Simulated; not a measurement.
# Te6Ga4, r2SCAN: a self-consistent calculation at fixed positions

Program: an electronic-structure code (development build), plane waves with its own PAW datasets. The cell is a known structure type with other elements put in, then strained and with its atoms displaced. It was generated, and needn't be a real material.

## Input

Lengths are in Å, energies in eV and positions fractional. Keys for the starting density, mixing and convergence are left out.

```yaml
crystal:
  lattice:
    - [-0.012698, 7.424281, -0.01731]
    - [6.431689, -3.723159, -0.023182]
    - [4.19416, 0.008988, -6.939721]
  atoms:
    - { symbol: Te, position: [0.704889, 0.30391, 0.014246] }
    - { symbol: Te, position: [0.617721, 0.369138, 0.481891] }
    - { symbol: Te, position: [0.09995, 0.025003, 0.957808] }
    - { symbol: Te, position: [0.964517, 0.040773, 0.488825] }
    - { symbol: Te, position: [0.462724, 0.720116, 0.988177] }
    - { symbol: Te, position: [0.226907, 0.606114, 0.516463] }
    - { symbol: Ga, position: [0.421122, 0.052369, 0.895028] }
    - { symbol: Ga, position: [0.574151, 0.057668, 0.376945] }
    - { symbol: Ga, position: [0.129923, 0.4474, 0.866702] }
    - { symbol: Ga, position: [0.299849, 0.410378, 0.406738] }
kpoints:
  mp_grid: { grid: [3, 4, 3], shift: [0.5, 0.5, 0.5] }
magnetization:
  spin_polarized: false
scf:
  occupations: { method: fermi_dirac }
  lower_state_search: "off"
hamiltonian:
  pseudopotentials: { kind: paw }
  xc: r2scan
basis:
  ecutwfc: 500
```

## Result

- Free energy: -57130.7804 eV per cell, -5713.0780 eV per atom (its zero depends on the PAW datasets)
- Energy extrapolated to zero smearing: -57130.7641 eV per cell
- Valence electrons: 148
- k-points at the start of the run: 18
- Spin: not polarised

Electrons near each atom are the smooth valence density's integral over a sphere (radii in Å: Te 1.40, Ga 1.40). The spheres may overlap, only waves up to 11 Å⁻¹ are summed, and the values aren't ionic charges.

| Atom | Electrons |
|---|---|
| Te 1 | 14.20 |
| Te 2 | 14.14 |
| Te 3 | 14.22 |
| Te 4 | 14.15 |
| Te 5 | 14.13 |
| Te 6 | 14.36 |
| Ga 7 | 12.35 |
| Ga 8 | 11.91 |
| Ga 9 | 11.89 |
| Ga 10 | 12.43 |

Long-wave Fourier components of the smooth valence density, as the integral over the cell of the density times exp(-iG·r), in electrons:

| h k l | d, Å | Re | Im |
|---|---|---|---|
| 0 0 1 | 6.919 | -1.45 | 3.56 |
| 1 -1 0 | 6.163 | -12.2 | 12.1 |
| 1 0 0 | 6.132 | -16.8 | -19.2 |
| 0 1 1 | 6.124 | 9.45 | 5.46 |
| 0 1 0 | 5.482 | 0.90 | -23.9 |
| 1 0 1 | 5.459 | 9.06 | 9.95 |
| 1 -1 -1 | 5.451 | -10.7 | -6.03 |
| 1 -1 1 | 4.056 | -9.45 | -10.8 |
| 1 0 -1 | 4.035 | -14.7 | -11.1 |
| 0 1 2 | 4.021 | 15.1 | 1.17 |
| 1 -2 -1 | 3.716 | 3.11 | -49.0 |
| 2 -1 0 | 3.712 | 57.5 | 1.28 |
| 1 1 1 | 3.705 | -1.41 | -46.4 |
| 0 1 -1 | 3.499 | 15.3 | 5.72 |

This state isn't known to be the ground state.
